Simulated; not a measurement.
# Ni2Cr4O8, PBE +U: a self-consistent calculation at fixed positions

Program: an electronic-structure code (development build), plane waves with its own PAW datasets. The cell matches entry 2009226 of the Crystallography Open Database, at 0.986 times its volume per atom.

## Input

Lengths are in Å, energies in eV and positions fractional. Keys for the starting density, mixing and convergence are left out.

```yaml
crystal:
  lattice:
    - [0.0, 4.13447593, 4.13447593]
    - [4.13447593, 0.0, 4.13447593]
    - [4.13447593, 4.13447593, 0.0]
  atoms:
    - { symbol: Ni, position: [0.375, 0.375, 0.375] }
    - { symbol: Ni, position: [0.625, 0.625, 0.625] }
    - { symbol: Cr, position: [0.0, 0.0, 0.5] }
    - { symbol: Cr, position: [0.0, 0.5, 0.0] }
    - { symbol: Cr, position: [0.0, 0.0, 0.0] }
    - { symbol: Cr, position: [0.5, 0.0, 0.0] }
    - { symbol: O, position: [0.2386, 0.2385, 0.2385] }
    - { symbol: O, position: [0.2156, 0.7615, 0.7614] }
    - { symbol: O, position: [0.2385, 0.2386, 0.7844] }
    - { symbol: O, position: [0.7615, 0.2156, 0.7615] }
    - { symbol: O, position: [0.7844, 0.2385, 0.2385] }
    - { symbol: O, position: [0.7615, 0.7614, 0.7615] }
    - { symbol: O, position: [0.2385, 0.7844, 0.2386] }
    - { symbol: O, position: [0.7614, 0.7615, 0.2156] }
kpoints:
  mp_grid: { grid: [4, 4, 4], shift: [0.0, 0.0, 0.0] }
magnetization:
  spin_polarized: true
scf:
  occupations: { method: fermi_dirac }
hamiltonian:
  pseudopotentials: { kind: paw }
  xc: pbe
  hubbard:
    projectors: all-electron-ortho-atomic
    sites:
      - { species: Cr, l: d, u: 4.93, j: 0.89 }
      - { species: Ni, l: d, u: 2.33, j: 0.74 }
basis:
  ecutwfc: 420
```

## Result

- Free energy: -29723.7353 eV per cell, -2123.1239 eV per atom (its zero depends on the PAW datasets)
- Energy extrapolated to zero smearing: -29723.7344 eV per cell
- Valence electrons: 140
- k-points at the start of the run: 36 (the crystal's symmetry wasn't imposed)
- Spin: collinear
- Total spin moment of the cell: about 8.0 μB

Electrons near each atom are the smooth valence density's integral over a sphere (radii in Å: Ni 1.38, Cr 1.40, O 0.95). The spheres may overlap, only waves up to 11 Å⁻¹ are summed, and the values aren't ionic charges. The spin moments are the program's own, from other spheres that don't overlap.

| Atom | Electrons | Spin moment, μB |
|---|---|---|
| Ni 1 | 17.74 | -1.55 |
| Ni 2 | 17.74 | -1.55 |
| Cr 3 | 14.20 | 2.37 |
| Cr 4 | 14.20 | 2.38 |
| Cr 5 | 14.20 | 2.37 |
| Cr 6 | 14.20 | 2.38 |
| O 7 | 5.80 | -0.04 |
| O 8 | 5.80 | -0.04 |
| O 9 | 5.80 | -0.01 |
| O 10 | 5.80 | -0.04 |
| O 11 | 5.80 | -0.04 |
| O 12 | 5.80 | -0.01 |
| O 13 | 5.80 | -0.04 |
| O 14 | 5.80 | -0.04 |

Long-wave Fourier components of the smooth valence density, as its integral over the cell times exp(-iG·r), in electrons:

| h k l | d, Å | Re | Im |
|---|---|---|---|
| 0 0 1 | 4.774 | 5.52 | -0.01 |
| 0 1 0 | 4.774 | 5.48 | 0.00 |
| 1 0 0 | 4.774 | 5.48 | 0.00 |
| 1 1 1 | 4.774 | -5.52 | 0.01 |
| 1 1 0 | 4.135 | 0.03 | 0.00 |
| 0 1 -1 | 2.924 | 27.3 | -0.04 |
| 1 0 -1 | 2.924 | 27.3 | -0.04 |
| 1 1 2 | 2.924 | -27.2 | -0.09 |
| 1 2 1 | 2.924 | -27.3 | -0.04 |
| 1 -1 0 | 2.924 | 27.3 | 0.00 |
| 2 1 1 | 2.924 | -27.3 | -0.04 |
| 0 1 2 | 2.493 | 32.4 | 0.05 |
| 0 2 1 | 2.493 | 32.4 | -0.01 |
| 1 0 2 | 2.493 | 32.4 | 0.05 |

This state isn't known to be the ground state.
